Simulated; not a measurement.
# Cl2, r2SCAN: a self-consistent calculation at fixed positions

Program: an electronic-structure code (development build), plane waves with its own PAW datasets. The system is an isolated atom, molecule or cluster in a periodic box.

## Input

Lengths are in Å, energies in eV and positions fractional. Keys for the starting density, mixing and convergence are left out.

```yaml
crystal:
  lattice:
    - [10.279724, 0.0, 0.0]
    - [0.0, 9.094156, 0.0]
    - [0.0, 0.0, 10.312769]
  atoms:
    - { symbol: Cl, position: [0.864709, 0.481273, 0.706894] }
    - { symbol: Cl, position: [0.037538, 0.407129, 0.770534] }
kpoints:
  mp_grid: { grid: [1, 1, 1], shift: [0.0, 0.0, 0.0] }
magnetization:
  spin_polarized: false
scf:
  occupations: { method: fermi_dirac }
  lower_state_search: "off"
hamiltonian:
  pseudopotentials: { kind: paw }
  xc: r2scan
basis:
  ecutwfc: 500
```

## Result

- Free energy: -2167.0316 eV per cell, -1083.5158 eV per atom (its zero depends on the PAW datasets)
- Energy extrapolated to zero smearing: -2167.0316 eV per cell
- Valence electrons: 14
- k-points at the start of the run: 1
- Spin: not polarised

Electrons near each atom are the smooth valence density's integral over a sphere (radii in Å: Cl 1.28). The spheres may overlap, only waves up to 11 Å⁻¹ are summed, and the values aren't ionic charges.

| Atom | Electrons |
|---|---|
| Cl 1 | 6.20 |
| Cl 2 | 6.20 |

Long-wave Fourier components of the smooth valence density, as its integral over the cell times exp(-iG·r), in electrons:

| h k l | d, Å | Re | Im |
|---|---|---|---|
| 0 0 1 | 10.313 | -0.91 | 12.8 |
| 1 0 0 | 10.280 | 10.8 | 3.42 |
| 0 1 0 | 9.094 | -11.8 | -4.31 |
| 1 0 1 | 7.280 | -3.38 | 8.52 |
| 1 0 -1 | 7.280 | 2.72 | -11.3 |
| 0 1 1 | 6.821 | 4.93 | -11.0 |
| 0 1 -1 | 6.821 | -3.04 | 10.6 |
| 1 1 0 | 6.811 | -9.11 | -7.04 |
| 1 -1 0 | 6.811 | -8.73 | 0.38 |
| 1 1 1 | 5.684 | 6.62 | -7.41 |
| 1 1 -1 | 5.684 | -6.22 | 9.36 |
| 1 -1 1 | 5.684 | 0.18 | -6.48 |
| 1 -1 -1 | 5.684 | 1.09 | 9.51 |
| 0 0 2 | 5.156 | -9.90 | -1.41 |

This state isn't known to be the ground state.
